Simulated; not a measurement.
# TbS2Rb, PBE +U: a self-consistent calculation at fixed positions

Program: an electronic-structure code (development build), plane waves with its own PAW datasets. The cell is strained, with displaced atoms. It was generated, and needn't be a real material.

## Input

Lengths are in Å, energies in eV and positions fractional. Keys for the starting density, mixing and convergence are left out.

```yaml
crystal:
  lattice:
    - [1.998473, 3.461311, 1.3e-05]
    - [-1.998522, 3.461339, -0.001699]
    - [-1.995305, 1.151966, 7.472322]
  atoms:
    - { symbol: Tb, position: [0.509489, 0.999899, 0.504391], spin: 6.0 }
    - { symbol: S, position: [0.184266, 0.615627, 0.653796] }
    - { symbol: S, position: [0.740976, 0.529914, 0.320222] }
    - { symbol: Rb, position: [0.98404, 0.001504, 0.979991] }
kpoints:
  mp_grid: { grid: [5, 5, 3], shift: [0.0, 0.5, 0.5] }
magnetization:
  spin_polarized: true
scf:
  occupations: { method: fermi_dirac }
hamiltonian:
  pseudopotentials: { kind: paw }
  xc: pbe
  hubbard:
    projectors: all-electron-ortho-atomic
    sites: [{ species: Tb, l: f, u_eff: 3.62 }]
    double_counting: amf
basis:
  ecutwfc: 420
```

## Result

- Free energy: -15023.5571 eV per cell, -3755.8893 eV per atom (its zero depends on the PAW datasets)
- Energy extrapolated to zero smearing: -15023.5570 eV per cell
- Valence electrons: 40
- k-points at the start of the run: 38
- Spin: collinear, with every site's spin moment under 0.01 μB

Electrons near each atom are the smooth valence density's integral over a sphere (radii in Å: Tb 1.40, S 1.32, Rb 1.40). The spheres may overlap, only waves up to 11 Å⁻¹ are summed, and the values aren't ionic charges.

| Atom | Electrons |
|---|---|
| Tb 1 | 16.98 |
| S 2 | 5.58 |
| S 3 | 5.46 |
| Rb 4 | 7.48 |

Eigenvalues of the Hubbard occupation matrices (spin up; spin down):

- Tb 1 4f: 0.01 0.02 0.04 1.00 1.00 1.00 1.00; 0.01 0.02 0.04 1.00 1.00 1.00 1.00

Long-wave Fourier components of the smooth valence density, as its integral over the cell times exp(-iG·r), in electrons:

| h k l | d, Å | Re | Im |
|---|---|---|---|
| 0 0 1 | 7.473 | -14.9 | 0.94 |
| 0 0 2 | 3.737 | 14.7 | -0.05 |
| 1 0 0 | 3.421 | -6.58 | 1.52 |
| 1 1 0 | 3.421 | -7.15 | 1.06 |
| 0 1 1 | 3.420 | -6.22 | 0.25 |
| 0 1 0 | 3.308 | 11.6 | 2.70 |
| 1 0 -1 | 3.307 | 11.2 | -1.46 |
| 1 1 1 | 3.307 | 11.2 | 0.77 |
| 1 0 1 | 2.946 | 19.1 | 1.20 |
| 1 1 -1 | 2.946 | 19.6 | -1.81 |
| 0 1 2 | 2.944 | 18.9 | -0.74 |
| 0 1 -1 | 2.741 | -4.33 | -2.47 |
| 1 0 -2 | 2.739 | -3.67 | -0.22 |
| 1 1 2 | 2.739 | -3.52 | 2.21 |

This state isn't known to be the ground state. An open f shell has many self-consistent states, and a run often ends in a higher one.
